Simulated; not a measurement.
# Ba2Dy4Co2O10, PBE: a self-consistent calculation at fixed positions

Program: an electronic-structure code (development build), plane waves with its own PAW datasets. The cell is a slab in vacuum. It was generated, and needn't be a real material.

## Input

Lengths are in Å, energies in eV and positions fractional. Keys for the starting density, mixing and convergence are left out.

```yaml
crystal:
  lattice:
    - [3.808051, 0.0, 0.0]
    - [2.051227, 6.593694, 0.0]
    - [0.0, 0.0, 21.807709]
  atoms:
    - { symbol: Ba, position: [0.545093, 0.785054, 0.475901] }
    - { symbol: Ba, position: [0.789969, 0.452516, 0.24563] }
    - { symbol: Dy, position: [0.973054, 0.903382, 0.180842] }
    - { symbol: Dy, position: [0.776236, 0.292329, 0.418199] }
    - { symbol: Dy, position: [0.666367, 0.581967, 0.080141] }
    - { symbol: Dy, position: [0.500674, 0.950009, 0.316854] }
    - { symbol: Co, position: [0.341047, 0.249388, 0.138193] }
    - { symbol: Co, position: [0.139896, 0.591462, 0.373992] }
    - { symbol: O, position: [0.885, 0.237965, 0.132311] }
    - { symbol: O, position: [0.668143, 0.608552, 0.375896] }
    - { symbol: O, position: [0.288029, 0.366604, 0.044281] }
    - { symbol: O, position: [0.084851, 0.752688, 0.28197] }
    - { symbol: O, position: [0.169254, 0.549291, 0.142068] }
    - { symbol: O, position: [0.972309, 0.990322, 0.398384] }
    - { symbol: O, position: [0.433479, 0.058561, 0.216923] }
    - { symbol: O, position: [0.16639, 0.477938, 0.461369] }
    - { symbol: O, position: [0.583038, 0.867106, 0.10608] }
    - { symbol: O, position: [0.318594, 0.287742, 0.348415] }
kpoints:
  mp_grid: { grid: [5, 3, 1], shift: [0.5, 0.5, 0.0] }
magnetization:
  spin_polarized: false
scf:
  occupations: { method: fermi_dirac }
  lower_state_search: "off"
hamiltonian:
  pseudopotentials: { kind: paw }
  xc: pbe
basis:
  ecutwfc: 420
```

## Result

- Free energy: -70245.9364 eV per cell, -3902.5520 eV per atom (its zero depends on the PAW datasets)
- Energy extrapolated to zero smearing: -70244.3556 eV per cell
- Valence electrons: 194
- k-points at the start of the run: 8
- Spin: not polarised

Electrons near each atom are the smooth valence density's integral over a sphere (radii in Å: Ba 1.40, Dy 1.40, Co 1.39, O 0.95). The spheres may overlap, only waves up to 11 Å⁻¹ are summed, and the values aren't ionic charges.

| Atom | Electrons |
|---|---|
| Ba 1 | 7.43 |
| Ba 2 | 7.38 |
| Dy 3 | 18.01 |
| Dy 4 | 18.15 |
| Dy 5 | 18.10 |
| Dy 6 | 17.93 |
| Co 7 | 17.10 |
| Co 8 | 17.20 |
| O 9 | 5.67 |
| O 10 | 5.77 |
| O 11 | 5.42 |
| O 12 | 5.61 |
| O 13 | 5.63 |
| O 14 | 5.64 |
| O 15 | 5.67 |
| O 16 | 5.58 |
| O 17 | 5.64 |
| O 18 | 5.62 |

Long-wave Fourier components of the smooth valence density, as the integral over the cell of the density times exp(-iG·r), in electrons:

| h k l | d, Å | Re | Im |
|---|---|---|---|
| 0 0 1 | 21.808 | -9.89 | -132 |
| 0 0 2 | 10.904 | -9.41 | 1.78 |
| 0 0 3 | 7.269 | -10.8 | -62.1 |
| 0 1 0 | 6.594 | -12.8 | 2.26 |
| 0 1 1 | 6.311 | 2.95 | -6.17 |
| 0 1 -1 | 6.311 | -3.43 | -0.06 |
| 0 1 2 | 5.642 | -35.2 | -11.4 |
| 0 1 -2 | 5.642 | -26.4 | -3.72 |
| 0 0 4 | 5.452 | -53.8 | 9.20 |
| 0 1 3 | 4.884 | -22.3 | 46.5 |
| 0 1 -3 | 4.884 | 3.69 | -25.7 |
| 0 0 5 | 4.362 | -0.06 | 17.5 |
| 0 1 4 | 4.202 | 30.9 | 20.1 |
| 0 1 -4 | 4.202 | -6.66 | 1.78 |

This state isn't known to be the ground state. Spin polarisation was switched off, and a magnetic state may lie much lower.
